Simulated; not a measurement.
# Sr4Pd4H2, r2SCAN: a self-consistent calculation at fixed positions

Program: an electronic-structure code (development build), plane waves with its own PAW datasets. The cell is a known structure type with other elements put in, then strained and with its atoms displaced. It was generated, and needn't be a real material.

## Input

Lengths are in Å, energies in eV and positions fractional. Keys for the starting density, mixing and convergence are left out.

```yaml
crystal:
  lattice:
    - [-4.904033, -0.013258, 2.872841]
    - [4.873886, 0.019218, 2.820892]
    - [0.009222, 7.370783, 2.854551]
  atoms:
    - { symbol: Sr, position: [0.327491, 0.632829, 0.092027] }
    - { symbol: Sr, position: [0.741213, 0.40647, 0.899842] }
    - { symbol: Sr, position: [0.395295, 0.566147, 0.595635] }
    - { symbol: Sr, position: [0.165013, 0.001639, 0.400078] }
    - { symbol: Pd, position: [0.755368, 0.092289, 0.248058] }
    - { symbol: Pd, position: [0.284414, 0.002755, 0.764479] }
    - { symbol: Pd, position: [0.833353, 0.999114, 0.737297] }
    - { symbol: Pd, position: [0.744015, 0.567023, 0.259032] }
    - { symbol: H, position: [0.977979, 0.99644, 0.001113] }
    - { symbol: H, position: [0.768152, 0.272273, 0.501413] }
kpoints:
  mp_grid: { grid: [4, 4, 3], shift: [0.0, 0.5, 0.0] }
magnetization:
  spin_polarized: false
scf:
  occupations: { method: fermi_dirac }
  lower_state_search: "off"
hamiltonian:
  pseudopotentials: { kind: paw }
  xc: r2scan
basis:
  ecutwfc: 500
```

## Result

- Free energy: -42196.9627 eV per cell, -4219.6963 eV per atom (its zero depends on the PAW datasets)
- Energy extrapolated to zero smearing: -42196.8961 eV per cell
- Valence electrons: 114
- k-points at the start of the run: 24
- Spin: not polarised

Electrons near each atom are the smooth valence density's integral over a sphere (radii in Å: Sr 1.40, Pd 1.40, H 0.66). The spheres may overlap, only waves up to 11 Å⁻¹ are summed, and the values aren't ionic charges.

| Atom | Electrons |
|---|---|
| Sr 1 | 8.13 |
| Sr 2 | 8.15 |
| Sr 3 | 8.15 |
| Sr 4 | 8.15 |
| Pd 5 | 17.34 |
| Pd 6 | 17.35 |
| Pd 7 | 17.37 |
| Pd 8 | 17.33 |
| H 9 | 0.50 |
| H 10 | 0.49 |

Long-wave Fourier components of the smooth valence density, as its integral over the cell times exp(-iG·r), in electrons:

| h k l | d, Å | Re | Im |
|---|---|---|---|
| 0 0 1 | 7.368 | -0.47 | 0.09 |
| 1 -1 0 | 4.889 | 4.55 | -1.63 |
| 1 0 0 | 4.688 | -0.46 | 20.1 |
| 1 0 1 | 4.684 | 21.8 | 5.76 |
| 0 1 1 | 4.655 | -5.35 | 22.0 |
| 0 1 0 | 4.640 | 19.9 | 0.94 |
| 1 -1 -1 | 4.086 | -10.3 | -5.39 |
| 1 -1 1 | 4.061 | -7.85 | 3.61 |
| 0 0 2 | 3.684 | -44.0 | 1.75 |
| 1 0 -1 | 3.487 | -21.9 | 2.65 |
| 1 0 2 | 3.482 | -9.73 | -19.6 |
| 0 1 2 | 3.477 | -19.2 | 10.1 |
| 0 1 -1 | 3.459 | -6.08 | -20.7 |
| 1 -1 -2 | 2.951 | -22.5 | 3.68 |

This state isn't known to be the ground state.
